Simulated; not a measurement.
# Yb4Ni4Al8, PBE: a self-consistent calculation at fixed positions

Program: an electronic-structure code (development build), plane waves with its own PAW datasets. The cell is strained, with displaced atoms. It was generated, and needn't be a real material.

## Input

Lengths are in Å, energies in eV and positions fractional. Keys for the starting density, mixing and convergence are left out.

```yaml
crystal:
  lattice:
    - [6.025333, 4.874944, -0.037773]
    - [1.976383, -4.835647, 0.036634]
    - [4.00182, 0.0706, -6.7821]
  atoms:
    - { symbol: Yb, position: [0.339493, 0.440699, 0.770435] }
    - { symbol: Yb, position: [0.858127, 0.987348, 0.763322] }
    - { symbol: Yb, position: [0.154108, 0.025013, 0.253583] }
    - { symbol: Yb, position: [0.646682, 0.513924, 0.261407] }
    - { symbol: Ni, position: [0.471631, 0.052461, 0.750009] }
    - { symbol: Ni, position: [0.01109, 0.590584, 0.731752] }
    - { symbol: Ni, position: [0.022672, 0.430552, 0.236828] }
    - { symbol: Ni, position: [0.498711, 0.950138, 0.265213] }
    - { symbol: Al, position: [0.101395, 0.821768, 0.938835] }
    - { symbol: Al, position: [0.592956, 0.297734, 0.952724] }
    - { symbol: Al, position: [0.191203, 0.496639, 0.445984] }
    - { symbol: Al, position: [0.700666, 0.010769, 0.439537] }
    - { symbol: Al, position: [0.415106, 0.725783, 0.038188] }
    - { symbol: Al, position: [0.897084, 0.213801, 0.04602] }
    - { symbol: Al, position: [0.317828, 0.987525, 0.543678] }
    - { symbol: Al, position: [0.792634, 0.505215, 0.551461] }
kpoints:
  mp_grid: { grid: [3, 4, 3], shift: [0.5, 0.0, 0.5] }
magnetization:
  spin_polarized: false
scf:
  occupations: { method: fermi_dirac }
  lower_state_search: "off"
hamiltonian:
  pseudopotentials: { kind: paw }
  xc: pbe
basis:
  ecutwfc: 420
```

## Result

- Free energy: -82846.2845 eV per cell, -5177.8928 eV per atom (its zero depends on the PAW datasets)
- Energy extrapolated to zero smearing: -82845.9718 eV per cell
- Valence electrons: 192
- k-points at the start of the run: 19
- Spin: not polarised

Electrons near each atom are the smooth valence density's integral over a sphere (radii in Å: Yb 1.40, Ni 1.38, Al 1.40). The spheres may overlap, only waves up to 11 Å⁻¹ are summed, and the values aren't ionic charges.

| Atom | Electrons |
|---|---|
| Yb 1 | 22.23 |
| Yb 2 | 22.20 |
| Yb 3 | 22.21 |
| Yb 4 | 22.18 |
| Ni 5 | 18.06 |
| Ni 6 | 18.00 |
| Ni 7 | 17.93 |
| Ni 8 | 18.09 |
| Al 9 | 2.37 |
| Al 10 | 2.29 |
| Al 11 | 2.34 |
| Al 12 | 2.33 |
| Al 13 | 2.32 |
| Al 14 | 2.36 |
| Al 15 | 2.64 |
| Al 16 | 2.25 |

Long-wave Fourier components of the smooth valence density, as its integral over the cell times exp(-iG·r), in electrons:

| h k l | d, Å | Re | Im |
|---|---|---|---|
| 0 0 1 | 6.781 | 0.49 | -0.10 |
| 1 0 1 | 6.527 | 3.94 | 1.39 |
| 1 0 0 | 6.494 | 0.90 | -8.54 |
| 1 -1 0 | 4.845 | -3.59 | -5.02 |
| 0 1 0 | 4.711 | 3.90 | -5.56 |
| 0 1 1 | 4.676 | -1.76 | -0.49 |
| 1 -1 1 | 3.971 | -18.2 | 8.08 |
| 1 -1 -1 | 3.914 | 25.9 | 1.90 |
| 1 0 2 | 3.871 | -1.55 | -2.77 |
| 1 0 -1 | 3.851 | -1.04 | -4.30 |
| 2 0 1 | 3.711 | -74.1 | 4.60 |
| 1 1 1 | 3.685 | -78.2 | 1.85 |
| 2 -1 1 | 3.402 | 1.04 | -5.53 |
| 0 0 2 | 3.390 | -121 | 8.24 |

This state isn't known to be the ground state.
